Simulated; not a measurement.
# Ba3Tb2Br2O5, r2SCAN: a self-consistent calculation at fixed positions

Program: an electronic-structure code (development build), plane waves with its own PAW datasets. The cell is a known structure type with other elements put in, at an estimated volume. It was generated, and needn't be a real material.

## Input

Lengths are in Å, energies in eV and positions fractional. Keys for the starting density, mixing and convergence are left out.

```yaml
crystal:
  lattice:
    - [0.0, 4.249587, 0.0]
    - [4.249587, 0.0, 0.0]
    - [2.124793, 2.124793, -12.912367]
  atoms:
    - { symbol: Ba, position: [0.5, 0.5, 0.0] }
    - { symbol: Ba, position: [0.3448, 0.3448, 0.3104] }
    - { symbol: Ba, position: [0.6552, 0.6552, 0.6896] }
    - { symbol: Tb, position: [0.0794, 0.0794, 0.8412] }
    - { symbol: Tb, position: [0.9206, 0.9206, 0.1588] }
    - { symbol: Br, position: [0.2048, 0.2048, 0.5904] }
    - { symbol: Br, position: [0.7952, 0.7952, 0.4096] }
    - { symbol: O, position: [0.5896, 0.0896, 0.8208] }
    - { symbol: O, position: [0.0896, 0.5896, 0.8208] }
    - { symbol: O, position: [0.4104, 0.9104, 0.1792] }
    - { symbol: O, position: [0.9104, 0.4104, 0.1792] }
    - { symbol: O, position: [0.0, 0.0, 0.0] }
kpoints:
  mp_grid: { grid: [4, 4, 2], shift: [0.0, 0.0, 0.0] }
magnetization:
  spin_polarized: false
scf:
  occupations: { method: gaussian, width: 0.0201 }
hamiltonian:
  pseudopotentials: { kind: paw }
  xc: r2scan
basis:
  ecutwfc: 500
```

## Result

- Free energy: -46247.9969 eV per cell, -3853.9997 eV per atom (its zero depends on the PAW datasets)
- Energy extrapolated to zero smearing: -46247.9969 eV per cell
- Valence electrons: 112
- k-points at the start of the run: 20 (the crystal's symmetry wasn't imposed)
- Spin: not polarised

Electrons near each atom are the smooth valence density's integral over a sphere (radii in Å: Ba 1.40, Tb 1.40, Br 1.40, O 0.95). The spheres may overlap, only waves up to 11 Å⁻¹ are summed, and the values aren't ionic charges.

| Atom | Electrons |
|---|---|
| Ba 1 | 7.33 |
| Ba 2 | 7.41 |
| Ba 3 | 7.41 |
| Tb 4 | 17.42 |
| Tb 5 | 17.42 |
| Br 6 | 6.18 |
| Br 7 | 6.18 |
| O 8 | 5.76 |
| O 9 | 5.76 |
| O 10 | 5.76 |
| O 11 | 5.76 |
| O 12 | 5.79 |

Long-wave Fourier components of the smooth valence density, as its integral over the cell times exp(-iG·r), in electrons:

| h k l | d, Å | Re | Im |
|---|---|---|---|
| 0 0 1 | 12.912 | 27.2 | 0.00 |
| 0 0 2 | 6.456 | -21.1 | 0.00 |
| 0 0 3 | 4.304 | -27.3 | 0.00 |
| 0 1 0 | 4.193 | 21.4 | 0.00 |
| 1 0 0 | 4.193 | 21.4 | 0.00 |
| 0 1 1 | 4.193 | 21.4 | 0.00 |
| 1 0 1 | 4.193 | 21.4 | 0.00 |
| 0 1 -1 | 3.811 | 5.76 | 0.00 |
| 1 0 -1 | 3.811 | 5.76 | 0.00 |
| 0 1 2 | 3.811 | 5.76 | 0.00 |
| 1 0 2 | 3.811 | 5.76 | 0.00 |
| 0 1 -2 | 3.282 | -13.5 | 0.00 |
| 1 0 -2 | 3.282 | -13.5 | 0.00 |
| 0 1 3 | 3.282 | -13.5 | 0.00 |

This state isn't known to be the ground state.
